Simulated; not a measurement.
# TeSc, r2SCAN: a self-consistent calculation at fixed positions

Program: an electronic-structure code (development build), plane waves with its own PAW datasets. The cell is a known structure type with other elements put in, at an estimated volume, with no exact symmetry. It was generated, and needn't be a real material.

## Input

Lengths are in Å, energies in eV and positions fractional. Keys for the starting density, mixing and convergence are left out.

```yaml
crystal:
  lattice:
    - [-0.03429081, 2.77718215, 2.79903796]
    - [2.82815449, 0.02264718, 2.74209997]
    - [2.82893093, 2.7210206, 0.02187074]
  atoms:
    - { symbol: Te, position: [0.467368, 0.509966, 0.534279] }
    - { symbol: Sc, position: [0.979377, 0.110624, 0.972054] }
kpoints:
  mp_grid: { grid: [6, 6, 6], shift: [0.5, 0.5, 0.0] }
magnetization:
  spin_polarized: false
scf:
  occupations: { method: fermi_dirac, width: 0.0125 }
  lower_state_search: "off"
hamiltonian:
  pseudopotentials: { kind: paw }
  xc: r2scan
basis:
  ecutwfc: 500
```

## Result

- Free energy: -9136.9129 eV per cell, -4568.4565 eV per atom (its zero depends on the PAW datasets)
- Energy extrapolated to zero smearing: -9136.9125 eV per cell
- Valence electrons: 27
- k-points at the start of the run: 108
- Spin: not polarised

Electrons near each atom are the smooth valence density's integral over a sphere (radii in Å: Te 1.40, Sc 1.40). The spheres may overlap, only waves up to 11 Å⁻¹ are summed, and the values aren't ionic charges.

| Atom | Electrons |
|---|---|
| Te 1 | 14.54 |
| Sc 2 | 9.87 |

Long-wave Fourier components of the smooth valence density, as the integral over the cell of the density times exp(-iG·r), in electrons:

| h k l | d, Å | Re | Im |
|---|---|---|---|
| 1 0 0 | 3.267 | -3.20 | -1.20 |
| 1 1 1 | 3.215 | -3.78 | -1.85 |
| 0 0 1 | 3.179 | -3.14 | 3.32 |
| 0 1 0 | 3.178 | -4.80 | -3.71 |
| 0 1 1 | 2.845 | 13.9 | -5.49 |
| 1 1 0 | 2.759 | 13.5 | -1.94 |
| 1 0 1 | 2.737 | 14.2 | 1.67 |
| 1 0 -1 | 1.993 | 9.46 | 2.25 |
| 1 -1 0 | 1.984 | 8.47 | 4.54 |
| 2 1 1 | 1.971 | 9.61 | -0.24 |
| 1 2 1 | 1.969 | 7.67 | -4.33 |
| 1 1 2 | 1.961 | 9.48 | -2.51 |
| 0 1 -1 | 1.916 | 8.03 | -2.07 |
| 1 -1 -1 | 1.721 | -1.61 | -0.27 |

This state isn't known to be the ground state.
